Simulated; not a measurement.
# CBr4, PBEsol: a self-consistent calculation at fixed positions

Program: an electronic-structure code (development build), plane waves with its own PAW datasets. The system is an isolated atom, molecule or cluster in a periodic box.

## Input

Lengths are in Å, energies in eV and positions fractional. Keys for the starting density, mixing and convergence are left out.

```yaml
crystal:
  lattice:
    - [12.777267, 0.0, 0.0]
    - [0.0, 12.684885, 0.0]
    - [0.0, 0.0, 12.050963]
  atoms:
    - { symbol: C, position: [0.507101216, 0.509211769, 0.494583717] }
    - { symbol: Br, position: [0.527666103, 0.378196807, 0.560993181] }
    - { symbol: Br, position: [0.375462389, 0.504048818, 0.398091267] }
    - { symbol: Br, position: [0.624537611, 0.55126641, 0.398146618] }
    - { symbol: Br, position: [0.489968139, 0.621803193, 0.601908733] }
kpoints:
  mp_grid: { grid: [1, 1, 1], shift: [0.0, 0.0, 0.0] }
magnetization:
  spin_polarized: false
scf:
  occupations: { method: gaussian, width: 0.1864 }
  lower_state_search: "off"
hamiltonian:
  pseudopotentials: { kind: paw }
  xc: pbesol
basis:
  ecutwfc: 420
```

## Result

- Free energy: -11191.1477 eV per cell, -2238.2295 eV per atom (its zero depends on the PAW datasets)
- Energy extrapolated to zero smearing: -11191.1477 eV per cell
- Valence electrons: 32
- k-points at the start of the run: 1
- Spin: not polarised

Electrons near each atom are the smooth valence density's integral over a sphere (radii in Å: C 1.06, Br 1.40). The spheres may overlap, only waves up to 11 Å⁻¹ are summed, and the values aren't ionic charges.

| Atom | Electrons |
|---|---|
| C 1 | 3.81 |
| Br 2 | 6.23 |
| Br 3 | 6.06 |
| Br 4 | 6.12 |
| Br 5 | 6.16 |

Long-wave Fourier components of the smooth valence density, as its integral over the cell times exp(-iG·r), in electrons:

| h k l | d, Å | Re | Im |
|---|---|---|---|
| 1 0 0 | 12.777 | -26.5 | 0.87 |
| 0 1 0 | 12.685 | -26.4 | 2.51 |
| 0 0 1 | 12.051 | -25.9 | -1.65 |
| 1 1 0 | 9.002 | 21.2 | -2.26 |
| 1 -1 0 | 9.002 | 21.8 | 1.40 |
| 1 0 1 | 8.767 | 21.4 | -1.33 |
| 1 0 -1 | 8.767 | 21.7 | -0.33 |
| 0 1 1 | 8.737 | 21.6 | 1.56 |
| 0 1 -1 | 8.737 | 21.0 | -4.42 |
| 1 1 1 | 7.212 | -17.1 | 1.58 |
| 1 1 -1 | 7.212 | -17.7 | 1.20 |
| 1 -1 1 | 7.212 | -17.5 | -2.52 |
| 1 -1 -1 | 7.212 | -17.8 | 1.53 |
| 2 0 0 | 6.389 | 14.5 | -1.48 |

This state isn't known to be the ground state.
